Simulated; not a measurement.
# Pa, r2SCAN with spin-orbit coupling: a self-consistent calculation at fixed positions

Program: an electronic-structure code (development build), plane waves with its own PAW datasets. The cell matches entry 1537782 of the Crystallography Open Database, at 1.026 times its volume per atom.

## Input

Lengths are in Å, energies in eV and positions fractional. Keys for the starting density, mixing and convergence are left out.

```yaml
crystal:
  lattice:
    - [-1.987087, 1.987087, 1.636069]
    - [1.987087, -1.987087, 1.636069]
    - [1.987087, 1.987087, -1.636069]
  atoms:
    - { symbol: Pa, position: [0.0, 0.0, 0.0] }
kpoints:
  mp_grid: { grid: [7, 7, 6], shift: [0.0, 0.0, 0.5] }
magnetization:
  noncollinear: true
  spin_orbit: true
scf:
  occupations: { method: methfessel_paxton, width: 0.0127 }
hamiltonian:
  pseudopotentials: { kind: paw_fr }
  xc: r2scan
basis:
  ecutwfc: 500
```

## Result

- Free energy: -13627.0935 eV per cell, -13627.0935 eV per atom (its zero depends on the PAW datasets)
- Energy extrapolated to zero smearing: -13627.0935 eV per cell
- Valence electrons: 13
- k-points at the start of the run: 84
- Spin: spinor wavefunctions, with every site's spin moment under 0.01 μB

Electrons near each atom are the smooth valence density's integral over a sphere (radii in Å: Pa 1.40). The spheres may overlap, only waves up to 11 Å⁻¹ are summed, and the values aren't ionic charges.

| Atom | Electrons |
|---|---|
| Pa 1 | 9.89 |

Long-wave Fourier components of the smooth valence density, as its integral over the cell times exp(-iG·r), in electrons:

| h k l | d, Å | Re | Im |
|---|---|---|---|
| 0 0 1 | 2.810 | 4.03 | 0.00 |
| 1 -1 0 | 2.810 | 4.05 | 0.00 |
| 0 1 0 | 2.526 | 3.16 | 0.00 |
| 0 1 -1 | 2.526 | 3.16 | 0.00 |
| 1 0 0 | 2.526 | 3.16 | 0.00 |
| 1 0 -1 | 2.526 | 3.16 | 0.00 |
| 1 -1 1 | 1.987 | 1.55 | 0.00 |
| 1 -1 -1 | 1.987 | 1.55 | 0.00 |
| 1 1 -1 | 1.636 | 0.64 | 0.00 |
| 1 0 1 | 1.562 | 0.40 | 0.00 |
| 0 1 1 | 1.562 | 0.40 | 0.00 |
| 0 1 -2 | 1.562 | 0.41 | 0.00 |
| 1 0 -2 | 1.562 | 0.41 | 0.00 |
| 1 -2 0 | 1.562 | 0.41 | 0.00 |

This state isn't known to be the ground state.
